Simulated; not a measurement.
# Ni2F4, r2SCAN0: a self-consistent calculation at fixed positions

Program: an electronic-structure code (development build), plane waves with its own PAW datasets. The cell is a known structure type with other elements put in, at an estimated volume. It was generated, and needn't be a real material.

## Input

Lengths are in Å, energies in eV and positions fractional. Keys for the starting density, mixing and convergence are left out.

```yaml
crystal:
  lattice:
    - [4.465299, 0.0, 0.0]
    - [0.0, 4.465299, 0.0]
    - [0.0, 0.0, 2.974272]
  atoms:
    - { symbol: Ni, position: [0.0, 0.0, 0.0], spin: 2.0 }
    - { symbol: Ni, position: [0.5, 0.5, 0.5], spin: -2.0 }
    - { symbol: F, position: [0.3024, 0.3024, 0.0] }
    - { symbol: F, position: [0.1976, 0.8024, 0.5] }
    - { symbol: F, position: [0.6976, 0.6976, 0.0] }
    - { symbol: F, position: [0.8024, 0.1976, 0.5] }
kpoints:
  mp_grid: { grid: [4, 4, 6], shift: [0, 0, 0] }
magnetization:
  spin_polarized: true
scf:
  occupations: { method: fermi_dirac, width: 0.0279 }
hamiltonian:
  pseudopotentials: { kind: paw }
  xc: r2scan0
total_charge: -2
basis:
  ecutwfc: 500
```

## Result

- Free energy: -14901.7893 eV per cell, -2483.6316 eV per atom (its zero depends on the PAW datasets)
- Energy extrapolated to zero smearing: -14901.7893 eV per cell
- Valence electrons: 66
- k-points at the start of the run: 28
- Spin: collinear
- Total spin moment of the cell: about 0.0 μB

Electrons near each atom are the smooth valence density's integral over a sphere (radii in Å: Ni 1.38, F 0.96). The spheres may overlap, only waves up to 11 Å⁻¹ are summed, and the values aren't ionic charges. The spin moments are the program's own, from other spheres that don't overlap.

| Atom | Electrons | Spin moment, μB |
|---|---|---|
| Ni 1 | 18.78 | 0.90 |
| Ni 2 | 18.78 | -0.90 |
| F 3 | 6.93 | 0.01 |
| F 4 | 6.93 | -0.01 |
| F 5 | 6.93 | 0.01 |
| F 6 | 6.93 | -0.01 |

Long-wave Fourier components of the smooth valence density, as its integral over the cell times exp(-iG·r), in electrons:

| h k l | d, Å | Re | Im |
|---|---|---|---|
| 1 1 0 | 3.157 | 30.6 | 0.00 |
| 1 -1 0 | 3.157 | 30.6 | 0.00 |
| 0 1 1 | 2.475 | 18.7 | 0.00 |
| 0 1 -1 | 2.475 | 18.7 | 0.00 |
| 1 0 1 | 2.475 | 18.7 | 0.00 |
| 1 0 -1 | 2.475 | 18.7 | 0.00 |
| 0 2 0 | 2.233 | 9.13 | 0.00 |
| 2 0 0 | 2.233 | 9.13 | 0.00 |
| 1 1 1 | 2.165 | -15.6 | 0.00 |
| 1 1 -1 | 2.165 | -15.6 | 0.00 |
| 1 -1 1 | 2.165 | 15.6 | 0.00 |
| 1 -1 -1 | 2.165 | 15.6 | 0.00 |
| 1 2 0 | 1.997 | 9.59 | 0.00 |
| 1 -2 0 | 1.997 | -9.59 | 0.00 |

This state isn't known to be the ground state.
